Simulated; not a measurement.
# Ta4Te4Se4Rh, PBE: a self-consistent calculation at fixed positions

Program: an electronic-structure code (development build), plane waves with its own PAW datasets. The cell is a known structure type with other elements put in, then strained and with its atoms displaced. It was generated, and needn't be a real material.

## Input

Lengths are in Å, energies in eV and positions fractional. Keys for the starting density, mixing and convergence are left out.

```yaml
crystal:
  lattice:
    - [-0.075175, 5.434572, 5.43884]
    - [5.216175, -0.068867, 5.432533]
    - [5.22498, 5.437069, -0.077672]
  atoms:
    - { symbol: Ta, position: [0.613007, 0.606211, 0.550975] }
    - { symbol: Ta, position: [0.191895, 0.651221, 0.595355] }
    - { symbol: Ta, position: [0.553721, 0.601382, 0.224601] }
    - { symbol: Ta, position: [0.612868, 0.205417, 0.552693] }
    - { symbol: Te, position: [0.825852, 0.844725, 0.912668] }
    - { symbol: Te, position: [0.405819, 0.88759, 0.886224] }
    - { symbol: Te, position: [0.858412, 0.877684, 0.394699] }
    - { symbol: Te, position: [0.87352, 0.438054, 0.851689] }
    - { symbol: Se, position: [0.355779, 0.383938, 0.377628] }
    - { symbol: Se, position: [0.913496, 0.381727, 0.322442] }
    - { symbol: Se, position: [0.418137, 0.382798, 0.852202] }
    - { symbol: Se, position: [0.374841, 0.921605, 0.394591] }
    - { symbol: Rh, position: [0.990125, 0.015134, 0.988808] }
kpoints:
  mp_grid: { grid: [3, 3, 3], shift: [0.5, 0.5, 0.5] }
magnetization:
  spin_polarized: false
scf:
  occupations: { method: fermi_dirac }
  lower_state_search: "off"
hamiltonian:
  pseudopotentials: { kind: paw }
  xc: pbe
basis:
  ecutwfc: 420
```

## Result

- Free energy: -95931.9151 eV per cell, -7379.3781 eV per atom (its zero depends on the PAW datasets)
- Energy extrapolated to zero smearing: -95931.7792 eV per cell
- Valence electrons: 197
- k-points at the start of the run: 14
- Spin: not polarised

Electrons near each atom are the smooth valence density's integral over a sphere (radii in Å: Ta 1.40, Te 1.40, Se 1.40, Rh 1.40). The spheres may overlap, only waves up to 11 Å⁻¹ are summed, and the values aren't ionic charges.

| Atom | Electrons |
|---|---|
| Ta 1 | 11.52 |
| Ta 2 | 11.24 |
| Ta 3 | 11.57 |
| Ta 4 | 11.36 |
| Te 5 | 14.21 |
| Te 6 | 14.18 |
| Te 7 | 14.31 |
| Te 8 | 14.15 |
| Se 9 | 15.45 |
| Se 10 | 15.14 |
| Se 11 | 15.23 |
| Se 12 | 15.29 |
| Rh 13 | 16.28 |

Long-wave Fourier components of the smooth valence density, as its integral over the cell times exp(-iG·r), in electrons:

| h k l | d, Å | Re | Im |
|---|---|---|---|
| 0 0 1 | 6.266 | -12.6 | 1.90 |
| 1 0 0 | 6.265 | -13.8 | 12.5 |
| 0 1 0 | 6.252 | -9.51 | 12.7 |
| 1 1 1 | 6.148 | -11.9 | -10.2 |
| 1 1 0 | 5.474 | 11.9 | -1.09 |
| 1 0 1 | 5.470 | 22.3 | 4.61 |
| 0 1 1 | 5.257 | 15.8 | 1.15 |
| 0 1 -1 | 3.895 | 17.8 | 1.80 |
| 2 1 1 | 3.844 | 17.9 | -6.19 |
| 1 0 -1 | 3.822 | 18.8 | 9.11 |
| 1 -1 0 | 3.814 | 14.9 | -0.49 |
| 1 1 2 | 3.767 | 14.3 | -4.72 |
| 1 2 1 | 3.762 | 19.5 | -4.07 |
| 1 1 -1 | 3.311 | 14.8 | -9.07 |

This state isn't known to be the ground state.
